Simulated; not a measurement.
# Te2Cu3O6Br2, LDA: a self-consistent calculation at fixed positions

Program: an electronic-structure code (development build), plane waves with its own PAW datasets. The cell is a slab in vacuum. It was generated, and needn't be a real material.

## Input

Lengths are in Å, energies in eV and positions fractional. Keys for the starting density, mixing and convergence are left out.

```yaml
crystal:
  lattice:
    - [5.82746, 0.0, 0.0]
    - [2.198475, 7.961688, 0.0]
    - [0.0, 0.0, 20.42288093]
  atoms:
    - { symbol: Te, position: [0.704124, 0.773085, 0.39930181] }
    - { symbol: Te, position: [0.577494, 0.343673, 0.57022146] }
    - { symbol: Cu, position: [0.246392, 0.705829, 0.50525529] }
    - { symbol: Cu, position: [0.034342, 0.400819, 0.46418883] }
    - { symbol: O, position: [0.02486, 0.739126, 0.58301382] }
    - { symbol: O, position: [0.822224, 0.452951, 0.54249109] }
    - { symbol: O, position: [0.242738, 0.381157, 0.38919329] }
    - { symbol: O, position: [0.442107, 0.663239, 0.42993446] }
    - { symbol: Cu, position: [0.786001, 0.62369, 0.61080671] }
    - { symbol: O, position: [0.315233, 0.447198, 0.51954272] }
    - { symbol: O, position: [0.955381, 0.66707, 0.44955554] }
    - { symbol: Br, position: [0.418866, 0.94328, 0.53783414] }
    - { symbol: Br, position: [0.856658, 0.178338, 0.43303936] }
kpoints:
  mp_grid: { grid: [3, 3, 1], shift: [0.5, 0.0, 0.0] }
magnetization:
  spin_polarized: false
scf:
  occupations: { method: fermi_dirac }
hamiltonian:
  pseudopotentials: { kind: paw }
  xc: lda
basis:
  ecutwfc: 420
efield:
  axis: 3
  dipole_correction: true
```

## Result

- Free energy: -42023.2897 eV per cell, -3232.5607 eV per atom (its zero depends on the PAW datasets)
- Energy extrapolated to zero smearing: -42023.0426 eV per cell
- Valence electrons: 139
- k-points at the start of the run: 5
- Spin: not polarised

Electrons near each atom are the smooth valence density's integral over a sphere (radii in Å: Te 1.40, Cu 1.40, O 0.95, Br 1.40). The spheres may overlap, only waves up to 11 Å⁻¹ are summed, and the values aren't ionic charges.

| Atom | Electrons |
|---|---|
| Te 1 | 14.28 |
| Te 2 | 14.34 |
| Cu 3 | 18.72 |
| Cu 4 | 18.69 |
| O 5 | 5.39 |
| O 6 | 5.62 |
| O 7 | 5.25 |
| O 8 | 5.49 |
| Cu 9 | 18.36 |
| O 10 | 5.65 |
| O 11 | 5.66 |
| Br 12 | 5.94 |
| Br 13 | 5.94 |

Long-wave Fourier components of the smooth valence density, as its integral over the cell times exp(-iG·r), in electrons:

| h k l | d, Å | Re | Im |
|---|---|---|---|
| 0 0 1 | 20.423 | -124 | 1.72 |
| 0 0 2 | 10.211 | 85.7 | -2.43 |
| 0 1 0 | 7.962 | -51.5 | 26.6 |
| 0 1 1 | 7.418 | 44.5 | -28.8 |
| 0 1 -1 | 7.418 | 47.8 | -15.4 |
| 0 0 3 | 6.808 | -39.2 | 1.49 |
| 0 1 2 | 6.279 | -30.5 | 20.9 |
| 0 1 -2 | 6.279 | -34.4 | 1.35 |
| 1 0 0 | 5.617 | 10.6 | 9.01 |
| 1 0 1 | 5.416 | -18.4 | -6.09 |
| 1 0 -1 | 5.416 | -2.20 | -0.41 |
| 1 1 0 | 5.303 | -16.7 | -1.88 |
| 0 1 3 | 5.174 | 15.7 | -6.48 |
| 0 1 -3 | 5.174 | 16.3 | 8.45 |

This state isn't known to be the ground state.
